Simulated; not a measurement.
# Ga8P8, PBE: a self-consistent calculation at fixed positions

Program: an electronic-structure code (development build), plane waves with its own PAW datasets. The cell is strained, with displaced atoms. It was generated, and needn't be a real material.

## Input

Lengths are in Å, energies in eV and positions fractional. Keys for the starting density, mixing and convergence are left out.

```yaml
crystal:
  lattice:
    - [-2.76236, 5.421893, 2.751341]
    - [5.663645, 0.01263, 5.616349]
    - [2.519572, 5.166475, -2.483293]
  atoms:
    - { symbol: Ga, position: [0.008357, 0.973632, 0.97906] }
    - { symbol: Ga, position: [0.987663, 0.472904, 0.055246] }
    - { symbol: Ga, position: [0.55176, 0.52948, 0.48021] }
    - { symbol: Ga, position: [0.493636, 0.742463, 0.000488] }
    - { symbol: Ga, position: [0.515281, 0.981057, 0.456374] }
    - { symbol: Ga, position: [0.495575, 0.239902, 0.989799] }
    - { symbol: Ga, position: [0.003051, 0.234575, 0.521444] }
    - { symbol: Ga, position: [0.998228, 0.7672, 0.54448] }
    - { symbol: P, position: [0.178342, 0.232653, 0.118185] }
    - { symbol: P, position: [0.126835, 0.740739, 0.125977] }
    - { symbol: P, position: [0.626286, 0.738684, 0.630777] }
    - { symbol: P, position: [0.621447, 0.958291, 0.109514] }
    - { symbol: P, position: [0.608262, 0.243322, 0.629076] }
    - { symbol: P, position: [0.658109, 0.507991, 0.10883] }
    - { symbol: P, position: [0.110616, 0.520817, 0.625221] }
    - { symbol: P, position: [0.176129, 0.959704, 0.611444] }
kpoints:
  mp_grid: { grid: [3, 3, 3], shift: [0.0, 0.5, 0.5] }
magnetization:
  spin_polarized: false
scf:
  occupations: { method: fermi_dirac }
  lower_state_search: "off"
hamiltonian:
  pseudopotentials: { kind: paw }
  xc: pbe
basis:
  ecutwfc: 420
```

## Result

- Free energy: -36309.4344 eV per cell, -2269.3397 eV per atom (its zero depends on the PAW datasets)
- Energy extrapolated to zero smearing: -36309.4316 eV per cell
- Valence electrons: 144
- k-points at the start of the run: 14
- Spin: not polarised

Electrons near each atom are the smooth valence density's integral over a sphere (radii in Å: Ga 1.40, P 1.39). The spheres may overlap, only waves up to 11 Å⁻¹ are summed, and the values aren't ionic charges.

| Atom | Electrons |
|---|---|
| Ga 1 | 12.29 |
| Ga 2 | 12.31 |
| Ga 3 | 12.47 |
| Ga 4 | 12.65 |
| Ga 5 | 12.62 |
| Ga 6 | 12.63 |
| Ga 7 | 11.98 |
| Ga 8 | 12.65 |
| P 9 | 4.90 |
| P 10 | 4.66 |
| P 11 | 5.04 |
| P 12 | 5.03 |
| P 13 | 4.69 |
| P 14 | 4.88 |
| P 15 | 4.52 |
| P 16 | 5.12 |

Long-wave Fourier components of the smooth valence density, as its integral over the cell times exp(-iG·r), in electrons:

| h k l | d, Å | Re | Im |
|---|---|---|---|
| 0 1 0 | 7.976 | 2.57 | 6.66 |
| 1 0 0 | 6.280 | -0.87 | 3.03 |
| 0 0 1 | 5.888 | 0.77 | -0.89 |
| 1 0 1 | 5.285 | -0.78 | 0.92 |
| 1 -1 0 | 4.947 | 1.21 | -3.42 |
| 1 1 0 | 4.921 | -1.48 | -7.55 |
| 0 1 1 | 4.758 | -2.40 | 0.51 |
| 0 1 -1 | 4.717 | -0.09 | -6.62 |
| 1 1 1 | 4.413 | -5.81 | 11.6 |
| 1 -1 1 | 4.398 | 2.57 | 3.68 |
| 0 2 0 | 3.988 | -2.29 | 3.64 |
| 1 0 -1 | 3.712 | -2.11 | -8.59 |
| 1 -1 -1 | 3.377 | -4.50 | -6.58 |
| 1 -2 0 | 3.375 | 0.89 | -3.67 |

This state isn't known to be the ground state.
